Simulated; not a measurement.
# Fe2Cr4Zn8, PBE: a self-consistent calculation at fixed positions

Program: an electronic-structure code (development build), plane waves with its own PAW datasets. The cell is a known structure type with other elements put in, at an estimated volume. It was generated, and needn't be a real material.

## Input

Lengths are in Å, energies in eV and positions fractional. Keys for the starting density, mixing and convergence are left out.

```yaml
crystal:
  lattice:
    - [0.0, 4.617781, 4.617781]
    - [4.617781, 0.0, 4.617781]
    - [4.617781, 4.617781, 0.0]
  atoms:
    - { symbol: Fe, position: [0.125, 0.125, 0.125] }
    - { symbol: Fe, position: [0.875, 0.875, 0.875] }
    - { symbol: Cr, position: [0.5, 0.5, 0.5] }
    - { symbol: Cr, position: [0.0, 0.5, 0.5] }
    - { symbol: Cr, position: [0.5, 0.5, 0.0] }
    - { symbol: Cr, position: [0.5, 0.0, 0.5] }
    - { symbol: Zn, position: [0.25954, 0.25954, 0.25954] }
    - { symbol: Zn, position: [0.27862, 0.74046, 0.74046] }
    - { symbol: Zn, position: [0.25954, 0.25954, 0.72138] }
    - { symbol: Zn, position: [0.74046, 0.27862, 0.74046] }
    - { symbol: Zn, position: [0.72138, 0.25954, 0.25954] }
    - { symbol: Zn, position: [0.74046, 0.74046, 0.74046] }
    - { symbol: Zn, position: [0.25954, 0.72138, 0.25954] }
    - { symbol: Zn, position: [0.74046, 0.74046, 0.27862] }
kpoints:
  mp_grid: { grid: [4, 4, 4], shift: [0.0, 0.0, 0.0] }
magnetization:
  spin_polarized: false
scf:
  occupations: { method: fermi_dirac, width: 0.0475 }
  lower_state_search: "off"
hamiltonian:
  pseudopotentials: { kind: paw }
  xc: pbe
basis:
  ecutwfc: 420
```

## Result

- Free energy: -48997.9447 eV per cell, -3499.8532 eV per atom (its zero depends on the PAW datasets)
- Energy extrapolated to zero smearing: -48997.8567 eV per cell
- Valence electrons: 184
- k-points at the start of the run: 8
- Spin: not polarised

Electrons near each atom are the smooth valence density's integral over a sphere (radii in Å: Fe 1.40, Cr 1.40, Zn 1.40). The spheres may overlap, only waves up to 11 Å⁻¹ are summed, and the values aren't ionic charges.

| Atom | Electrons |
|---|---|
| Fe 1 | 16.06 |
| Fe 2 | 16.06 |
| Cr 3 | 14.05 |
| Cr 4 | 14.05 |
| Cr 5 | 14.05 |
| Cr 6 | 14.05 |
| Zn 7 | 12.05 |
| Zn 8 | 12.05 |
| Zn 9 | 12.05 |
| Zn 10 | 12.05 |
| Zn 11 | 12.05 |
| Zn 12 | 12.05 |
| Zn 13 | 12.05 |
| Zn 14 | 12.05 |

Long-wave Fourier components of the smooth valence density, as its integral over the cell times exp(-iG·r), in electrons:

| h k l | d, Å | Re | Im |
|---|---|---|---|
| 0 0 1 | 5.332 | -11.7 | 0.00 |
| 0 1 0 | 5.332 | -11.7 | 0.00 |
| 1 0 0 | 5.332 | -11.7 | 0.00 |
| 1 1 1 | 5.332 | 11.7 | 0.00 |
| 1 2 1 | 3.265 | -25.0 | 0.00 |
| 2 1 1 | 3.265 | -25.0 | 0.00 |
| 0 1 -1 | 3.265 | 25.0 | 0.00 |
| 1 0 -1 | 3.265 | 25.0 | 0.00 |
| 1 1 2 | 3.265 | -25.0 | 0.00 |
| 1 -1 0 | 3.265 | 25.0 | 0.00 |
| 0 1 2 | 2.785 | -31.3 | 0.00 |
| 0 2 1 | 2.785 | -31.3 | 0.00 |
| 1 0 2 | 2.785 | -31.3 | 0.00 |
| 1 1 -1 | 2.785 | 31.3 | 0.00 |

This state isn't known to be the ground state.
